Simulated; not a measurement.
# MoCl6K2, a composed functional: a self-consistent calculation at fixed positions

Program: an electronic-structure code (development build), plane waves with its own PAW datasets. The cell is a slab in vacuum. It was generated, and needn't be a real material.

## Input

Lengths are in Å, energies in eV and positions fractional. Keys for the starting density, mixing and convergence are left out.

```yaml
crystal:
  lattice:
    - [6.84392, 0.0, 0.0]
    - [3.428428, 5.953979, 0.0]
    - [0.0, 0.0, 19.85514271]
  atoms:
    - { symbol: Mo, position: [0.194377, 0.135083, 0.49658446] }
    - { symbol: Cl, position: [0.010164, 0.458573, 0.56638739] }
    - { symbol: Cl, position: [0.466308, 0.044531, 0.56846258] }
    - { symbol: Cl, position: [0.28137, 0.855658, 0.43344128] }
    - { symbol: Cl, position: [0.861448, 0.336805, 0.43251222] }
    - { symbol: Cl, position: [0.302409, 0.329782, 0.44571859] }
    - { symbol: Cl, position: [0.01757, 0.000361, 0.56351289] }
    - { symbol: K, position: [0.465709, 0.488008, 0.57189933] }
    - { symbol: K, position: [0.777876, 0.846647, 0.42810068] }
kpoints:
  mp_grid: { grid: [3, 3, 1], shift: [0.5, 0.5, 0.0] }
magnetization:
  spin_polarized: false
scf:
  occupations: { method: methfessel_paxton, width: 0.2697 }
  lower_state_search: "off"
hamiltonian:
  pseudopotentials: { kind: paw }
  xc: { exchange: { rpbe: 0.11, slater: 0.89 }, correlation: lda }
efield:
  axis: 3
  dipole_correction: true
basis:
  ecutwfc: 420
```

## Result

- Free energy: -14180.0878 eV per cell, -1575.5653 eV per atom (its zero depends on the PAW datasets)
- Energy extrapolated to zero smearing: -14180.0542 eV per cell
- Valence electrons: 74
- k-points at the start of the run: 5
- Spin: not polarised

Electrons near each atom are the smooth valence density's integral over a sphere (radii in Å: Mo 1.40, Cl 1.28, K 1.40). The spheres may overlap, only waves up to 11 Å⁻¹ are summed, and the values aren't ionic charges.

| Atom | Electrons |
|---|---|
| Mo 1 | 13.51 |
| Cl 2 | 6.26 |
| Cl 3 | 6.35 |
| Cl 4 | 6.39 |
| Cl 5 | 6.26 |
| Cl 6 | 6.46 |
| Cl 7 | 6.29 |
| K 8 | 7.79 |
| K 9 | 7.78 |

Long-wave Fourier components of the smooth valence density, as its integral over the cell times exp(-iG·r), in electrons:

| h k l | d, Å | Re | Im |
|---|---|---|---|
| 0 0 1 | 19.855 | -67.7 | 0.15 |
| 0 0 2 | 9.928 | 50.7 | -0.11 |
| 0 0 3 | 6.618 | -28.1 | -0.21 |
| 0 1 0 | 5.954 | 8.11 | -12.2 |
| 1 1 0 | 5.936 | -7.85 | -10.2 |
| 1 0 0 | 5.931 | 5.04 | -14.4 |
| 0 1 1 | 5.703 | -5.98 | 9.87 |
| 0 1 -1 | 5.703 | -9.86 | 13.8 |
| 1 1 1 | 5.688 | 6.56 | 11.7 |
| 1 1 -1 | 5.688 | 8.63 | 8.15 |
| 1 0 1 | 5.683 | -2.79 | 12.2 |
| 1 0 -1 | 5.683 | -7.04 | 15.9 |
| 0 1 2 | 5.106 | 4.16 | -7.52 |
| 0 1 -2 | 5.106 | 10.7 | -14.4 |

This state isn't known to be the ground state.
